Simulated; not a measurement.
# In2Br6, PBE with spin-orbit coupling: a self-consistent calculation at fixed positions

Program: an electronic-structure code (development build), plane waves with its own PAW datasets. The cell is strained, with displaced atoms. It was generated, and needn't be a real material.

## Input

Lengths are in Å, energies in eV and positions fractional. Keys for the starting density, mixing and convergence are left out.

```yaml
crystal:
  lattice:
    - [6.601039, -0.091889, 0.111822]
    - [3.380995, -5.967294, 0.028159]
    - [2.038268, -0.059747, -6.210045]
  atoms:
    - { symbol: In, position: [0.162091, 0.662116, 0.045016] }
    - { symbol: In, position: [0.821835, 0.332642, 0.023363] }
    - { symbol: Br, position: [0.221142, 0.006504, 0.746358] }
    - { symbol: Br, position: [0.719799, 0.011542, 0.264688] }
    - { symbol: Br, position: [0.946659, 0.61783, 0.772524] }
    - { symbol: Br, position: [0.414012, 0.654315, 0.233817] }
    - { symbol: Br, position: [0.044847, 0.350612, 0.26939] }
    - { symbol: Br, position: [0.580142, 0.389669, 0.762372] }
kpoints:
  mp_grid: { grid: [3, 3, 3], shift: [0.5, 0.0, 0.0] }
magnetization:
  noncollinear: true
  spin_orbit: true
scf:
  occupations: { method: fermi_dirac }
hamiltonian:
  pseudopotentials: { kind: paw_fr }
  xc: pbe
basis:
  ecutwfc: 420
```

## Result

- Free energy: -27906.2495 eV per cell, -3488.2812 eV per atom (its zero depends on the PAW datasets)
- Energy extrapolated to zero smearing: -27906.2495 eV per cell
- Valence electrons: 68
- k-points at the start of the run: 14
- Spin: spinor wavefunctions, with every site's spin moment under 0.01 μB

Electrons near each atom are the smooth valence density's integral over a sphere (radii in Å: In 1.40, Br 1.40). The spheres may overlap, only waves up to 11 Å⁻¹ are summed, and the values aren't ionic charges.

| Atom | Electrons |
|---|---|
| In 1 | 11.45 |
| In 2 | 11.47 |
| Br 3 | 6.04 |
| Br 4 | 6.04 |
| Br 5 | 6.09 |
| Br 6 | 6.24 |
| Br 7 | 6.11 |
| Br 8 | 6.13 |

Long-wave Fourier components of the smooth valence density, as the integral over the cell of the density times exp(-iG·r), in electrons:

| h k l | d, Å | Re | Im |
|---|---|---|---|
| 0 0 1 | 6.243 | 22.0 | -4.46 |
| 0 1 0 | 5.919 | -14.6 | -0.55 |
| 1 1 0 | 5.620 | 11.8 | -1.67 |
| 1 0 0 | 5.513 | 11.0 | 0.63 |
| 1 1 1 | 4.878 | 13.9 | -0.49 |
| 1 0 1 | 4.777 | 9.48 | 0.22 |
| 0 1 1 | 4.318 | -9.84 | 1.20 |
| 0 1 -1 | 4.274 | -11.4 | 0.12 |
| 1 1 -1 | 3.711 | 6.47 | 1.46 |
| 1 0 -1 | 3.694 | 7.03 | 1.20 |
| 1 2 0 | 3.381 | -17.6 | -0.28 |
| 1 -1 0 | 3.311 | -17.6 | -0.14 |
| 2 1 1 | 3.224 | 12.6 | -1.24 |
| 1 2 1 | 3.206 | 2.32 | 1.59 |

This state isn't known to be the ground state.
